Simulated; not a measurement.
# Rh3Tl, a composed functional: a self-consistent calculation at fixed positions

Program: an electronic-structure code (development build), plane waves with its own PAW datasets. The cell is a known structure type with other elements put in, then strained and with its atoms displaced. It was generated, and needn't be a real material.

## Input

Lengths are in Å, energies in eV and positions fractional. Keys for the starting density, mixing and convergence are left out.

```yaml
crystal:
  lattice:
    - [3.935952, 0.021038, 0.042692]
    - [0.021038, 3.910133, -0.025061]
    - [0.042692, -0.025061, 3.963671]
  atoms:
    - { symbol: Rh, position: [0.003864, 0.498268, 0.501363] }
    - { symbol: Rh, position: [0.499517, 0.022134, 0.511811] }
    - { symbol: Rh, position: [0.491896, 0.476605, 0.060501] }
    - { symbol: Tl, position: [0.985174, 0.990771, 0.972403] }
kpoints:
  mp_grid: { grid: [5, 5, 5], shift: [0.5, 0.5, 0.5] }
magnetization:
  spin_polarized: false
scf:
  occupations: { method: cold, width: 0.055 }
  lower_state_search: "off"
hamiltonian:
  pseudopotentials: { kind: paw }
  xc:
    exchange: { pbe: { weight: 1.0, kappa: 0.901, mu: 0.1183 } }
    correlation: pbesol
basis:
  ecutwfc: 420
```

## Result

- Free energy: -30292.0589 eV per cell, -7573.0147 eV per atom (its zero depends on the PAW datasets)
- Energy extrapolated to zero smearing: -30292.0587 eV per cell
- Valence electrons: 64
- k-points at the start of the run: 63
- Spin: not polarised

Electrons near each atom are the smooth valence density's integral over a sphere (radii in Å: Rh 1.40, Tl 1.40). The spheres may overlap, only waves up to 11 Å⁻¹ are summed, and the values aren't ionic charges.

| Atom | Electrons |
|---|---|
| Rh 1 | 16.36 |
| Rh 2 | 16.37 |
| Rh 3 | 16.36 |
| Tl 4 | 11.67 |

Long-wave Fourier components of the smooth valence density, as its integral over the cell times exp(-iG·r), in electrons:

| h k l | d, Å | Re | Im |
|---|---|---|---|
| 0 0 1 | 3.963 | -5.11 | -2.19 |
| 1 0 0 | 3.935 | -4.10 | -0.19 |
| 0 1 0 | 3.910 | -4.07 | -3.29 |
| 1 0 1 | 2.823 | -3.40 | 4.59 |
| 0 1 -1 | 2.801 | -2.33 | -4.96 |
| 1 1 0 | 2.789 | -3.86 | 4.43 |
| 0 1 1 | 2.765 | -3.33 | 5.87 |
| 1 0 -1 | 2.762 | -2.79 | -3.73 |
| 1 -1 0 | 2.759 | -3.60 | -1.80 |
| 1 -1 1 | 2.290 | 27.9 | -2.50 |
| 1 1 1 | 2.287 | 28.3 | -1.77 |
| 1 1 -1 | 2.274 | 27.3 | 3.72 |
| 1 -1 -1 | 2.239 | 27.5 | 3.01 |
| 0 0 2 | 1.981 | 21.3 | -4.38 |

This state isn't known to be the ground state.
